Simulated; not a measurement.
# NiCl2, PBE: a self-consistent calculation at fixed positions

Program: an electronic-structure code (development build), plane waves with its own PAW datasets. The cell is a known structure type with other elements put in, at an estimated volume. It was generated, and needn't be a real material.

## Input

Lengths are in Å, energies in eV and positions fractional. Keys for the starting density, mixing and convergence are left out.

```yaml
crystal:
  lattice:
    - [0.0, 3.72976703, 0.0]
    - [3.23089132, -1.86488302, 0.0]
    - [1.10057331, 1.86488302, -5.99777904]
  atoms:
    - { symbol: Ni, position: [0.0, 0.0, 0.0], spin: 2, spin_axis: [1.0, 0.0, 0.0] }
    - { symbol: Cl, position: [0.493, 0.755, 0.769] }
    - { symbol: Cl, position: [0.507, 0.245, 0.231] }
kpoints:
  mp_grid: { grid: [6, 6, 3], shift: [0.5, 0.5, 0.5] }
magnetization:
  noncollinear: true
  spin_orbit: false
  spin_spiral: { q: [0.0, 0.0, 0.0] }
scf:
  occupations: { method: fermi_dirac }
hamiltonian:
  pseudopotentials: { kind: paw }
  xc: pbe
basis:
  ecutwfc: 420
```

## Result

- Free energy: -8000.2809 eV per cell, -2666.7603 eV per atom (its zero depends on the PAW datasets)
- Energy extrapolated to zero smearing: -8000.2800 eV per cell
- Valence electrons: 32
- k-points at the start of the run: 54
- Spin: spinor wavefunctions

Electrons near each atom are the smooth valence density's integral over a sphere (radii in Å: Ni 1.38, Cl 1.28). The spheres may overlap, only waves up to 11 Å⁻¹ are summed, and the values aren't ionic charges. The spin moments are the program's own, under a smooth weight round each atom that overlaps its neighbours', so an atom can show some of a neighbour's spin and they needn't add up to the total. Each is in the spiral's frame at its atom.

| Atom | Electrons | Spin moment (x, y, z), μB |
|---|---|---|
| Ni 1 | 16.97 | 1.48, 0.00, 0.00 |
| Cl 2 | 6.15 | 0.19, 0.00, 0.00 |
| Cl 3 | 6.15 | 0.19, 0.00, 0.00 |

Long-wave Fourier components of the smooth valence density, as the integral over the cell of the density times exp(-iG·r), in electrons:

| h k l | d, Å | Re | Im |
|---|---|---|---|
| 0 0 1 | 5.998 | 17.8 | 0.00 |
| 1 -1 0 | 3.180 | 13.2 | 0.00 |
| 1 0 1 | 3.180 | 13.2 | 0.00 |
| 0 1 0 | 3.178 | 14.0 | 0.00 |
| 0 1 1 | 3.045 | 6.51 | 0.00 |
| 1 0 0 | 3.038 | 6.44 | 0.00 |
| 1 -1 1 | 3.038 | 6.44 | 0.00 |
| 0 0 2 | 2.999 | 6.76 | 0.00 |
| 1 0 2 | 2.626 | 18.0 | 0.00 |
| 1 -1 -1 | 2.626 | 18.0 | 0.00 |
| 0 1 -1 | 2.619 | 18.1 | 0.00 |
| 0 1 2 | 2.409 | 10.6 | 0.00 |
| 1 0 -1 | 2.401 | 11.1 | 0.00 |
| 1 -1 2 | 2.401 | 11.1 | 0.00 |

This state isn't known to be the ground state.
